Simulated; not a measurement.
# Cd2Te2, r2SCAN: a self-consistent calculation at fixed positions

Program: an electronic-structure code (development build), plane waves with its own PAW datasets. The cell is strained, with displaced atoms. It was generated, and needn't be a real material.

## Input

Lengths are in Å, energies in eV and positions fractional. Keys for the starting density, mixing and convergence are left out.

```yaml
crystal:
  lattice:
    - [-3.293845, 6.52414, 3.257665]
    - [3.27291, -0.015237, 3.267204]
    - [3.243966, 3.230277, 0.013707]
  atoms:
    - { symbol: Cd, position: [0.005159, 0.048732, 0.941353] }
    - { symbol: Cd, position: [0.501784, 0.500591, 0.002153] }
    - { symbol: Te, position: [0.135094, 0.378253, 0.236609] }
    - { symbol: Te, position: [0.63913, 0.913955, 0.200522] }
kpoints:
  mp_grid: { grid: [3, 5, 5], shift: [0.0, 0.0, 0.5] }
magnetization:
  spin_polarized: false
scf:
  occupations: { method: methfessel_paxton, width: 0.0611 }
  lower_state_search: "off"
hamiltonian:
  pseudopotentials: { kind: paw }
  xc: r2scan
basis:
  ecutwfc: 500
```

## Result

- Free energy: -30528.0854 eV per cell, -7632.0214 eV per atom (its zero depends on the PAW datasets)
- Energy extrapolated to zero smearing: -30528.0854 eV per cell
- Valence electrons: 72
- k-points at the start of the run: 38
- Spin: not polarised

Electrons near each atom are the smooth valence density's integral over a sphere (radii in Å: Cd 1.40, Te 1.40). The spheres may overlap, only waves up to 11 Å⁻¹ are summed, and the values aren't ionic charges.

| Atom | Electrons |
|---|---|
| Cd 1 | 18.74 |
| Cd 2 | 18.71 |
| Te 3 | 14.21 |
| Te 4 | 14.19 |

Long-wave Fourier components of the smooth valence density, as its integral over the cell times exp(-iG·r), in electrons:

| h k l | d, Å | Re | Im |
|---|---|---|---|
| 1 0 0 | 7.545 | 0.27 | -0.15 |
| 0 1 0 | 3.936 | 0.86 | -6.67 |
| 0 1 1 | 3.928 | -0.01 | 1.26 |
| 1 0 1 | 3.904 | -2.70 | 6.90 |
| 1 -1 0 | 3.780 | 28.7 | 26.3 |
| 2 0 0 | 3.772 | 27.1 | -23.5 |
| 1 1 1 | 3.756 | 30.7 | 22.4 |
| 0 0 1 | 3.735 | 33.7 | -16.4 |
| 1 -1 -1 | 3.264 | 8.31 | 1.58 |
| 1 1 0 | 3.258 | 7.96 | -0.78 |
| 2 0 1 | 3.250 | 7.62 | 2.82 |
| 2 -1 0 | 3.007 | 0.73 | 2.30 |
| 2 1 1 | 2.987 | -0.28 | 0.85 |
| 1 0 -1 | 2.977 | -2.20 | -3.22 |

This state isn't known to be the ground state.
